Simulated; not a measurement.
# FO2, BLYP: a self-consistent calculation at fixed positions

Program: an electronic-structure code (development build), plane waves with its own PAW datasets. The cell is a known structure type with other elements put in, then strained and with its atoms displaced. It was generated, and needn't be a real material.

## Input

Lengths are in Å, energies in eV and positions fractional. Keys for the starting density, mixing and convergence are left out.

```yaml
crystal:
  lattice:
    - [-0.002687, 2.342656, 2.343343]
    - [2.320255, 0.021074, 2.319583]
    - [2.328509, 2.32715, 0.012819]
  atoms:
    - { symbol: F, position: [0.959717, 0.897243, 0.088511] }
    - { symbol: O, position: [0.293624, 0.25489, 0.313079] }
    - { symbol: O, position: [0.745722, 0.749811, 0.736605] }
kpoints:
  mp_grid: { grid: [7, 7, 7], shift: [0.0, 0.5, 0.5] }
magnetization:
  spin_polarized: false
scf:
  occupations: { method: fermi_dirac }
  lower_state_search: "off"
hamiltonian:
  pseudopotentials: { kind: paw }
  xc: blyp
basis:
  ecutwfc: 420
```

## Result

- Free energy: -1934.9382 eV per cell, -644.9794 eV per atom (its zero depends on the PAW datasets)
- Energy extrapolated to zero smearing: -1934.9012 eV per cell
- Valence electrons: 19
- k-points at the start of the run: 172
- Spin: not polarised

Electrons near each atom are the smooth valence density's integral over a sphere (radii in Å: F 0.96, O 0.95). The spheres may overlap, only waves up to 11 Å⁻¹ are summed, and the values aren't ionic charges.

| Atom | Electrons |
|---|---|
| F 1 | 6.52 |
| O 2 | 5.19 |
| O 3 | 5.19 |

Long-wave Fourier components of the smooth valence density, as its integral over the cell times exp(-iG·r), in electrons:

| h k l | d, Å | Re | Im |
|---|---|---|---|
| 1 0 0 | 2.701 | 3.62 | 1.33 |
| 1 1 1 | 2.697 | 7.54 | 0.70 |
| 0 0 1 | 2.677 | 2.38 | -2.22 |
| 0 1 0 | 2.664 | 3.81 | 2.85 |
| 0 1 1 | 2.326 | -2.07 | 1.52 |
| 1 1 0 | 2.325 | -3.84 | 4.38 |
| 1 0 1 | 2.324 | -1.85 | 0.45 |
| 2 1 1 | 1.657 | 5.71 | 0.28 |
| 1 0 -1 | 1.648 | 6.42 | 2.37 |
| 1 1 2 | 1.646 | 6.10 | -2.01 |
| 1 -1 0 | 1.642 | 7.09 | -1.68 |
| 1 2 1 | 1.640 | 5.16 | 1.37 |
| 0 1 -1 | 1.631 | 5.22 | 3.43 |
| 2 1 0 | 1.409 | 1.84 | 1.88 |

This state isn't known to be the ground state.
